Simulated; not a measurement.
# Cs2AgAuCl5, r2SCAN: a self-consistent calculation at fixed positions

Program: an electronic-structure code (development build), plane waves with its own PAW datasets. The cell is a crystal's, with a point defect. It was generated, and needn't be a real material.

## Input

Lengths are in Å, energies in eV and positions fractional. Keys for the starting density, mixing and convergence are left out.

```yaml
crystal:
  lattice:
    - [0.003961, 5.542255, 5.347824]
    - [5.047217, -0.013909, 5.365695]
    - [4.911233, 5.424141, 0.122075]
  atoms:
    - { symbol: Cs, position: [0.235128, 0.268875, 0.260902] }
    - { symbol: Cs, position: [0.760686, 0.785364, 0.725451] }
    - { symbol: Ag, position: [0.50682, 0.485832, 0.505291] }
    - { symbol: Au, position: [0.000302, 0.985937, 0.013886] }
    - { symbol: Cl, position: [0.771816, 0.251722, 0.235023] }
    - { symbol: Cl, position: [0.22187, 0.754177, 0.27545] }
    - { symbol: Cl, position: [0.752936, 0.234668, 0.769344] }
    - { symbol: Cl, position: [0.23978, 0.243651, 0.751382] }
    - { symbol: Cl, position: [0.764821, 0.724874, 0.238564] }
kpoints:
  mp_grid: { grid: [3, 3, 3], shift: [0.0, 0.5, 0.5] }
magnetization:
  spin_polarized: false
scf:
  occupations: { method: fermi_dirac }
  lower_state_search: "off"
hamiltonian:
  pseudopotentials: { kind: paw }
  xc: r2scan
total_charge: -1
basis:
  ecutwfc: 500
```

## Result

- Free energy: -37563.2943 eV per cell, -4173.6994 eV per atom (its zero depends on the PAW datasets)
- Energy extrapolated to zero smearing: -37563.2899 eV per cell
- Valence electrons: 92
- k-points at the start of the run: 14
- Spin: not polarised

Electrons near each atom are the smooth valence density's integral over a sphere (radii in Å: Cs 1.40, Ag 1.40, Au 1.40, Cl 1.28). The spheres may overlap, only waves up to 11 Å⁻¹ are summed, and the values aren't ionic charges.

| Atom | Electrons |
|---|---|
| Cs 1 | 6.69 |
| Cs 2 | 6.70 |
| Ag 3 | 17.94 |
| Au 4 | 17.78 |
| Cl 5 | 6.33 |
| Cl 6 | 6.24 |
| Cl 7 | 6.23 |
| Cl 8 | 6.24 |
| Cl 9 | 6.24 |

Long-wave Fourier components of the smooth valence density, as its integral over the cell times exp(-iG·r), in electrons:

| h k l | d, Å | Re | Im |
|---|---|---|---|
| 0 1 0 | 6.123 | 0.38 | -6.32 |
| 1 1 1 | 6.094 | -0.90 | -6.35 |
| 1 0 0 | 6.082 | 3.77 | 6.85 |
| 0 0 1 | 5.907 | -0.95 | -6.90 |
| 1 0 1 | 5.488 | 26.2 | -2.73 |
| 1 1 0 | 5.293 | 26.3 | 3.53 |
| 0 1 1 | 4.975 | 37.0 | 2.26 |
| 2 1 1 | 3.848 | 23.3 | -3.70 |
| 0 1 -1 | 3.773 | 22.6 | -0.33 |
| 1 -1 0 | 3.734 | 31.8 | -2.49 |
| 1 2 1 | 3.676 | 31.6 | -1.17 |
| 1 1 2 | 3.640 | 31.4 | 0.61 |
| 1 0 -1 | 3.576 | 30.9 | 4.04 |
| 2 0 1 | 3.300 | -0.83 | 4.27 |

This state isn't known to be the ground state.
